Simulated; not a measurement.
# TiN2C2S2, r2SCAN +U: a self-consistent calculation at fixed positions

Program: an electronic-structure code (development build), plane waves with its own PAW datasets. The cell is a known structure type with other elements put in, at an estimated volume. It was generated, and needn't be a real material.

## Input

Lengths are in Å, energies in eV and positions fractional. Keys for the starting density, mixing and convergence are left out.

```yaml
crystal:
  lattice:
    - [0.0, 3.93190747, 0.0]
    - [5.48759613, -1.96595424, 0.0]
    - [1.66663497, 0.0, -6.07221656]
  atoms:
    - { symbol: Ti, position: [0.0, 0.0, 0.0] }
    - { symbol: "N", position: [0.8555, 0.711, 0.8277] }
    - { symbol: "N", position: [0.1445, 0.289, 0.1723] }
    - { symbol: C, position: [0.7535, 0.507, 0.7722] }
    - { symbol: C, position: [0.2465, 0.493, 0.2278] }
    - { symbol: S, position: [0.6257, 0.2514, 0.7279] }
    - { symbol: S, position: [0.3743, 0.7486, 0.2721] }
kpoints:
  mp_grid: { grid: [5, 4, 3], shift: [0.0, 0.5, 0.5] }
magnetization:
  spin_polarized: true
scf:
  occupations: { method: fermi_dirac }
hamiltonian:
  pseudopotentials: { kind: paw }
  xc: r2scan
  hubbard:
    projectors: all-electron-ortho-atomic
    sites: [{ species: Ti, l: d, u_eff: 2.03 }]
total_charge: 2
basis:
  ecutwfc: 500
```

## Result

- Free energy: -5594.0247 eV per cell, -799.1464 eV per atom (its zero depends on the PAW datasets)
- Energy extrapolated to zero smearing: -5594.0235 eV per cell
- Valence electrons: 40
- k-points at the start of the run: 30
- Spin: collinear, with every site's spin moment under 0.01 μB

Electrons near each atom are the smooth valence density's integral over a sphere (radii in Å: Ti 1.40, N 1.02, C 1.06, S 1.32). The spheres may overlap, only waves up to 11 Å⁻¹ are summed, and the values aren't ionic charges.

| Atom | Electrons |
|---|---|
| Ti 1 | 10.20 |
| N 2 | 5.05 |
| N 3 | 5.05 |
| C 4 | 4.65 |
| C 5 | 4.65 |
| S 6 | 5.75 |
| S 7 | 5.75 |

Eigenvalues of the Hubbard occupation matrices (spin up; spin down):

- Ti 1 3d: 0.07 0.13 0.14 0.28 0.36; 0.07 0.13 0.14 0.28 0.36

Long-wave Fourier components of the smooth valence density, as its integral over the cell times exp(-iG·r), in electrons:

| h k l | d, Å | Re | Im |
|---|---|---|---|
| 0 0 1 | 6.072 | 13.8 | 0.00 |
| 0 1 0 | 5.292 | 0.94 | 0.00 |
| 0 1 1 | 4.645 | 7.67 | 0.00 |
| 1 0 0 | 3.686 | 8.14 | 0.00 |
| 1 -1 0 | 3.686 | 8.14 | 0.00 |
| 0 1 -1 | 3.551 | 6.50 | 0.00 |
| 1 0 1 | 3.288 | -3.65 | 0.00 |
| 1 -1 -1 | 3.288 | -3.64 | 0.00 |
| 0 0 2 | 3.036 | -5.71 | 0.00 |
| 1 0 -1 | 3.029 | 22.0 | 0.00 |
| 1 -1 1 | 3.029 | 22.0 | 0.00 |
| 0 1 2 | 2.998 | 5.48 | 0.00 |
| 0 2 1 | 2.702 | 7.62 | 0.00 |
| 0 2 0 | 2.646 | 0.61 | 0.00 |

This state isn't known to be the ground state.
